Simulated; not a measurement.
# AsSi3, PBE: a self-consistent calculation at fixed positions

Program: an electronic-structure code (development build), plane waves with its own PAW datasets. The cell is a known structure type with other elements put in, then strained and with its atoms displaced. It was generated, and needn't be a real material.

## Input

Lengths are in Å, energies in eV and positions fractional. Keys for the starting density, mixing and convergence are left out.

```yaml
crystal:
  lattice:
    - [-0.010393, 3.907837, -0.011495]
    - [3.931168, -0.010393, 0.008305]
    - [1.951822, 1.960578, -4.076186]
  atoms:
    - { symbol: As, position: [0.990637, 0.999513, 0.014906] }
    - { symbol: Si, position: [0.789417, 0.273396, 0.484559] }
    - { symbol: Si, position: [0.227179, 0.779612, 0.501163] }
    - { symbol: Si, position: [0.489493, 0.436482, 0.985483] }
kpoints:
  mp_grid: { grid: [5, 5, 5], shift: [0.0, 0.5, 0.0] }
magnetization:
  spin_polarized: false
scf:
  occupations: { method: fermi_dirac }
  lower_state_search: "off"
hamiltonian:
  pseudopotentials: { kind: paw }
  xc: pbe
basis:
  ecutwfc: 420
```

## Result

- Free energy: -6761.0878 eV per cell, -1690.2719 eV per atom (its zero depends on the PAW datasets)
- Energy extrapolated to zero smearing: -6761.0590 eV per cell
- Valence electrons: 27
- k-points at the start of the run: 63
- Spin: not polarised

Electrons near each atom are the smooth valence density's integral over a sphere (radii in Å: As 1.40, Si 1.40). The spheres may overlap, only waves up to 11 Å⁻¹ are summed, and the values aren't ionic charges.

| Atom | Electrons |
|---|---|
| As 1 | 14.12 |
| Si 2 | 3.28 |
| Si 3 | 3.27 |
| Si 4 | 3.33 |

Long-wave Fourier components of the smooth valence density, as its integral over the cell times exp(-iG·r), in electrons:

| h k l | d, Å | Re | Im |
|---|---|---|---|
| 0 0 1 | 4.074 | 9.75 | -1.10 |
| 0 1 0 | 3.546 | 9.66 | -0.59 |
| 0 1 1 | 3.535 | 9.38 | -1.71 |
| 1 0 1 | 3.532 | 9.03 | -0.64 |
| 1 0 0 | 3.516 | 10.0 | 0.51 |
| 1 -1 0 | 2.779 | 8.71 | 0.07 |
| 1 1 1 | 2.764 | 8.60 | 0.41 |
| 1 -1 1 | 2.303 | 8.99 | -0.29 |
| 1 1 2 | 2.289 | 8.81 | -0.91 |
| 1 -1 -1 | 2.288 | 8.77 | 1.13 |
| 1 1 0 | 2.286 | 8.83 | 0.52 |
| 0 1 -1 | 2.239 | 7.73 | 0.69 |
| 1 0 2 | 2.236 | 7.77 | -1.07 |
| 0 1 2 | 2.230 | 7.71 | -1.57 |

This state isn't known to be the ground state.
